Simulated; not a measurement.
# Rb2TaF6, PBE: a self-consistent calculation at fixed positions

Program: an electronic-structure code (development build), plane waves with its own PAW datasets. The cell is a known structure type with other elements put in, at an estimated volume. It was generated, and needn't be a real material.

## Input

Lengths are in Å, energies in eV and positions fractional. Keys for the starting density, mixing and convergence are left out.

```yaml
crystal:
  lattice:
    - [0.0, 4.309782, 4.309782]
    - [4.309782, 0.0, 4.309782]
    - [4.309782, 4.309782, 0.0]
  atoms:
    - { symbol: Rb, position: [0.25, 0.25, 0.25] }
    - { symbol: Rb, position: [0.75, 0.75, 0.75] }
    - { symbol: Ta, position: [0.0, 0.0, 0.0] }
    - { symbol: F, position: [0.795, 0.205, 0.205] }
    - { symbol: F, position: [0.205, 0.795, 0.205] }
    - { symbol: F, position: [0.205, 0.795, 0.795] }
    - { symbol: F, position: [0.795, 0.205, 0.795] }
    - { symbol: F, position: [0.205, 0.205, 0.795] }
    - { symbol: F, position: [0.795, 0.795, 0.205] }
kpoints:
  mp_grid: { grid: [4, 4, 4], shift: [0.0, 0.0, 0.0] }
magnetization:
  spin_polarized: false
scf:
  occupations: { method: cold, width: 0.0177 }
  lower_state_search: "off"
hamiltonian:
  pseudopotentials: { kind: paw }
  xc: pbe
basis:
  ecutwfc: 420
```

## Result

- Free energy: -21321.8788 eV per cell, -2369.0976 eV per atom (its zero depends on the PAW datasets)
- Energy extrapolated to zero smearing: -21321.8779 eV per cell
- Valence electrons: 73
- k-points at the start of the run: 8
- Spin: not polarised

Electrons near each atom are the smooth valence density's integral over a sphere (radii in Å: Rb 1.40, Ta 1.40, F 0.96). The spheres may overlap, only waves up to 11 Å⁻¹ are summed, and the values aren't ionic charges.

| Atom | Electrons |
|---|---|
| Rb 1 | 7.46 |
| Rb 2 | 7.46 |
| Ta 3 | 14.55 |
| F 4 | 6.87 |
| F 5 | 6.87 |
| F 6 | 6.87 |
| F 7 | 6.87 |
| F 8 | 6.87 |
| F 9 | 6.87 |

Long-wave Fourier components of the smooth valence density, as its integral over the cell times exp(-iG·r), in electrons:

| h k l | d, Å | Re | Im |
|---|---|---|---|
| 0 0 1 | 4.976 | 20.3 | 0.00 |
| 0 1 0 | 4.976 | 20.3 | 0.00 |
| 1 0 0 | 4.976 | 20.3 | 0.00 |
| 1 1 1 | 4.976 | 20.3 | 0.00 |
| 0 1 1 | 4.310 | 11.6 | 0.00 |
| 1 0 1 | 4.310 | 11.6 | 0.00 |
| 1 1 0 | 4.310 | 11.6 | 0.00 |
| 0 1 -1 | 3.047 | 7.54 | 0.00 |
| 1 0 -1 | 3.047 | 7.54 | 0.00 |
| 1 1 2 | 3.047 | 7.54 | 0.00 |
| 1 -1 0 | 3.047 | 7.54 | 0.00 |
| 1 2 1 | 3.047 | 7.54 | 0.00 |
| 2 1 1 | 3.047 | 7.54 | 0.00 |
| 0 1 2 | 2.599 | 3.58 | 0.00 |

This state isn't known to be the ground state.
